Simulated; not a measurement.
# Br2N2Hf2, PBE: a self-consistent calculation at fixed positions

Program: an electronic-structure code (development build), plane waves with its own PAW datasets. The cell is disordered. It was generated, and needn't be a real material.

## Input

Lengths are in Å, energies in eV and positions fractional. Keys for the starting density, mixing and convergence are left out.

```yaml
crystal:
  lattice:
    - [4.475554, -0.054059, -1.148609]
    - [-0.384049, 5.696613, 0.330364]
    - [-0.851571, 0.977075, 5.89442]
  atoms:
    - { symbol: Br, position: [0.018897, 0.646028, 0.025171] }
    - { symbol: Br, position: [0.581924, 0.404736, 0.212205] }
    - { symbol: "N", position: [0.364266, 0.273188, 0.532349] }
    - { symbol: "N", position: [0.504119, 0.778112, 0.673772] }
    - { symbol: Hf, position: [0.85436, 0.886648, 0.369002] }
    - { symbol: Hf, position: [0.00337, 0.196842, 0.828942] }
kpoints:
  mp_grid: { grid: [4, 3, 4], shift: [0.5, 0.0, 0.5] }
magnetization:
  spin_polarized: false
scf:
  occupations: { method: fermi_dirac }
  lower_state_search: "off"
hamiltonian:
  pseudopotentials: { kind: paw }
  xc: pbe
basis:
  ecutwfc: 420
```

## Result

- Free energy: -37767.1522 eV per cell, -6294.5254 eV per atom (its zero depends on the PAW datasets)
- Energy extrapolated to zero smearing: -37767.0163 eV per cell
- Valence electrons: 76
- k-points at the start of the run: 24
- Spin: not polarised

Electrons near each atom are the smooth valence density's integral over a sphere (radii in Å: Br 1.40, N 1.02, Hf 1.40). The spheres may overlap, only waves up to 11 Å⁻¹ are summed, and the values aren't ionic charges.

| Atom | Electrons |
|---|---|
| Br 1 | 6.05 |
| Br 2 | 6.04 |
| N 3 | 4.27 |
| N 4 | 4.24 |
| Hf 5 | 23.45 |
| Hf 6 | 23.45 |

Long-wave Fourier components of the smooth valence density, as its integral over the cell times exp(-iG·r), in electrons:

| h k l | d, Å | Re | Im |
|---|---|---|---|
| 0 1 0 | 5.569 | 16.9 | -5.34 |
| 0 0 1 | 5.456 | -4.62 | 2.24 |
| 0 1 1 | 4.382 | 11.6 | -14.3 |
| 1 0 0 | 4.272 | 26.8 | 14.5 |
| 1 0 -1 | 4.208 | -5.57 | -15.7 |
| 1 -1 -1 | 3.663 | 4.91 | 11.7 |
| 0 1 -1 | 3.545 | -30.2 | -11.3 |
| 1 -1 0 | 3.398 | 26.3 | 17.4 |
| 1 1 0 | 3.381 | 3.42 | 3.30 |
| 1 1 -1 | 3.118 | -25.7 | -20.1 |
| 1 0 1 | 2.883 | 18.3 | -1.20 |
| 1 0 -2 | 2.824 | 7.50 | -31.7 |
| 0 2 0 | 2.785 | -16.1 | 7.90 |
| 1 -1 -2 | 2.777 | 11.6 | -31.5 |

This state isn't known to be the ground state.
